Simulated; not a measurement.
# Au2Ti, PBE: a self-consistent calculation at fixed positions

Program: an electronic-structure code (development build), plane waves with its own PAW datasets. The cell is disordered. It was generated, and needn't be a real material.

## Input

Lengths are in Å, energies in eV and positions fractional. Keys for the starting density, mixing and convergence are left out.

```yaml
crystal:
  lattice:
    - [3.480086, -1.198851, 0.082671]
    - [0.331845, 3.971602, 0.624129]
    - [-0.068766, -0.306064, 3.960297]
  atoms:
    - { symbol: Au, position: [0.276866, 0.286332, 0.294132] }
    - { symbol: Au, position: [0.882085, 0.714144, 0.227542] }
    - { symbol: Ti, position: [0.747364, 0.212869, 0.789423] }
kpoints:
  mp_grid: { grid: [5, 5, 5], shift: [0.0, 0.0, 0.5] }
magnetization:
  spin_polarized: false
scf:
  occupations: { method: fermi_dirac }
  lower_state_search: "off"
hamiltonian:
  pseudopotentials: { kind: paw }
  xc: pbe
basis:
  ecutwfc: 420
```

## Result

- Free energy: -28797.0853 eV per cell, -9599.0284 eV per atom (its zero depends on the PAW datasets)
- Energy extrapolated to zero smearing: -28797.0183 eV per cell
- Valence electrons: 50
- k-points at the start of the run: 63
- Spin: not polarised

Electrons near each atom are the smooth valence density's integral over a sphere (radii in Å: Au 1.40, Ti 1.40). The spheres may overlap, only waves up to 11 Å⁻¹ are summed, and the values aren't ionic charges.

| Atom | Electrons |
|---|---|
| Au 1 | 18.31 |
| Au 2 | 18.23 |
| Ti 3 | 10.78 |

Long-wave Fourier components of the smooth valence density, as its integral over the cell times exp(-iG·r), in electrons:

| h k l | d, Å | Re | Im |
|---|---|---|---|
| 0 0 1 | 3.956 | 0.25 | -19.3 |
| 0 1 0 | 3.902 | -4.35 | -8.38 |
| 1 0 0 | 3.570 | 7.48 | 4.02 |
| 1 -1 0 | 3.025 | 10.5 | -7.99 |
| 0 1 1 | 2.907 | 7.71 | 9.43 |
| 1 0 1 | 2.720 | -7.79 | -0.55 |
| 0 1 -1 | 2.664 | -5.78 | -3.34 |
| 1 0 -1 | 2.585 | 10.4 | 11.0 |
| 1 -1 -1 | 2.431 | 5.41 | 18.2 |
| 1 -1 1 | 2.375 | -11.7 | -19.6 |
| 1 1 0 | 2.364 | -9.97 | 10.0 |
| 1 1 1 | 2.111 | 8.16 | 18.1 |
| 0 0 2 | 1.978 | -16.5 | 3.93 |
| 1 1 -1 | 1.956 | -3.12 | -15.8 |

This state isn't known to be the ground state.
